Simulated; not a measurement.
# Ge4V10B2, PBE: a self-consistent calculation at fixed positions

Program: an electronic-structure code (development build), plane waves with its own PAW datasets. The cell is a known structure type with other elements put in, at an estimated volume. It was generated, and needn't be a real material.

## Input

Lengths are in Å, energies in eV and positions fractional. Keys for the starting density, mixing and convergence are left out.

```yaml
crystal:
  lattice:
    - [0.0, 6.113639, 0.0]
    - [6.113639, 0.0, 0.0]
    - [3.056819, 3.056819, -5.67695]
  atoms:
    - { symbol: Ge, position: [0.875, 0.375, 0.0] }
    - { symbol: Ge, position: [0.375, 0.125, 0.0] }
    - { symbol: Ge, position: [0.125, 0.625, 0.0] }
    - { symbol: Ge, position: [0.625, 0.875, 0.0] }
    - { symbol: V, position: [0.0, 0.0, 0.0] }
    - { symbol: V, position: [0.5, 0.5, 0.0] }
    - { symbol: V, position: [0.803, 0.303, 0.714] }
    - { symbol: V, position: [0.303, 0.483, 0.714] }
    - { symbol: V, position: [0.483, 0.983, 0.714] }
    - { symbol: V, position: [0.983, 0.803, 0.714] }
    - { symbol: V, position: [0.697, 0.517, 0.286] }
    - { symbol: V, position: [0.197, 0.697, 0.286] }
    - { symbol: V, position: [0.017, 0.197, 0.286] }
    - { symbol: V, position: [0.517, 0.017, 0.286] }
    - { symbol: B, position: [0.25, 0.25, 0.5] }
    - { symbol: B, position: [0.75, 0.75, 0.5] }
kpoints:
  mp_grid: { grid: [4, 4, 3], shift: [0.0, 0.0, 0.0] }
magnetization:
  spin_polarized: false
scf:
  occupations: { method: tetrahedron }
  lower_state_search: "off"
hamiltonian:
  pseudopotentials: { kind: paw }
  xc: pbe
basis:
  ecutwfc: 420
```

## Result

- Free energy: -46614.5821 eV per cell, -2913.4114 eV per atom (its zero depends on the PAW datasets)
- Valence electrons: 192
- k-points at the start of the run: 17
- Spin: not polarised

Electrons near each atom are the smooth valence density's integral over a sphere (radii in Å: Ge 1.40, V 1.40, B 1.15). The spheres may overlap, only waves up to 11 Å⁻¹ are summed, and the values aren't ionic charges.

| Atom | Electrons |
|---|---|
| Ge 1 | 14.19 |
| Ge 2 | 14.19 |
| Ge 3 | 14.19 |
| Ge 4 | 14.19 |
| V 5 | 12.60 |
| V 6 | 12.60 |
| V 7 | 12.31 |
| V 8 | 12.31 |
| V 9 | 12.31 |
| V 10 | 12.31 |
| V 11 | 12.31 |
| V 12 | 12.31 |
| V 13 | 12.31 |
| V 14 | 12.31 |
| B 15 | 2.36 |
| B 16 | 2.36 |

Long-wave Fourier components of the smooth valence density, as its integral over the cell times exp(-iG·r), in electrons:

| h k l | d, Å | Re | Im |
|---|---|---|---|
| 0 0 1 | 5.677 | 47.0 | 0.00 |
| 1 1 1 | 4.323 | -21.9 | 0.00 |
| 1 -1 0 | 4.323 | -21.9 | 0.00 |
| 1 1 2 | 3.439 | -1.03 | 0.00 |
| 1 1 0 | 3.439 | -1.03 | 0.00 |
| 1 -1 1 | 3.439 | -1.03 | 0.00 |
| 1 -1 -1 | 3.439 | -1.03 | 0.00 |
| 0 2 1 | 3.057 | -8.93 | 0.00 |
| 2 0 1 | 3.057 | -8.93 | 0.00 |
| 0 0 2 | 2.838 | -1.45 | 0.00 |
| 0 2 0 | 2.691 | 18.9 | 0.00 |
| 0 2 2 | 2.691 | 18.9 | 0.00 |
| 2 0 0 | 2.691 | 18.9 | 0.00 |
| 2 0 2 | 2.691 | 18.9 | 0.00 |

This state isn't known to be the ground state.
